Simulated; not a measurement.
# PW, BLYP: a self-consistent calculation at fixed positions

Program: an electronic-structure code (development build), plane waves with its own PAW datasets. The cell is a known structure type with other elements put in, at an estimated volume. It was generated, and needn't be a real material.

## Input

Lengths are in Å, energies in eV and positions fractional. Keys for the starting density, mixing and convergence are left out.

```yaml
crystal:
  lattice:
    - [0.0, 2.410775, 2.410775]
    - [2.410775, 0.0, 2.410775]
    - [2.410775, 2.410775, 0.0]
  atoms:
    - { symbol: P, position: [0.5, 0.5, 0.5] }
    - { symbol: W, position: [0.0, 0.0, 0.0] }
kpoints:
  mp_grid: { grid: [6, 6, 6], shift: [0.0, 0.0, 0.0] }
magnetization:
  spin_polarized: false
scf:
  occupations: { method: cold, width: 0.0108 }
  lower_state_search: "off"
hamiltonian:
  pseudopotentials: { kind: paw }
  xc: blyp
basis:
  ecutwfc: 420
```

## Result

- Free energy: -11167.3753 eV per cell, -5583.6877 eV per atom (its zero depends on the PAW datasets)
- Energy extrapolated to zero smearing: -11167.3752 eV per cell
- Valence electrons: 19
- k-points at the start of the run: 16
- Spin: not polarised

Electrons near each atom are the smooth valence density's integral over a sphere (radii in Å: P 1.39, W 1.40). The spheres may overlap, only waves up to 11 Å⁻¹ are summed, and the values aren't ionic charges.

| Atom | Electrons |
|---|---|
| P 1 | 5.57 |
| W 2 | 12.86 |

Long-wave Fourier components of the smooth valence density, as its integral over the cell times exp(-iG·r), in electrons:

| h k l | d, Å | Re | Im |
|---|---|---|---|
| 0 0 1 | 2.784 | 5.19 | 0.00 |
| 0 1 0 | 2.784 | 5.19 | 0.00 |
| 1 0 0 | 2.784 | 5.19 | 0.00 |
| 1 1 1 | 2.784 | 5.19 | 0.00 |
| 0 1 1 | 2.411 | 6.48 | 0.00 |
| 1 0 1 | 2.411 | 6.48 | 0.00 |
| 1 1 0 | 2.411 | 6.48 | 0.00 |
| 0 1 -1 | 1.705 | 2.66 | 0.00 |
| 1 0 -1 | 1.705 | 2.66 | 0.00 |
| 1 1 2 | 1.705 | 2.66 | 0.00 |
| 1 2 1 | 1.705 | 2.66 | 0.00 |
| 1 -1 0 | 1.705 | 2.66 | 0.00 |
| 2 1 1 | 1.705 | 2.66 | 0.00 |
| 0 1 2 | 1.454 | 1.86 | 0.00 |

This state isn't known to be the ground state.
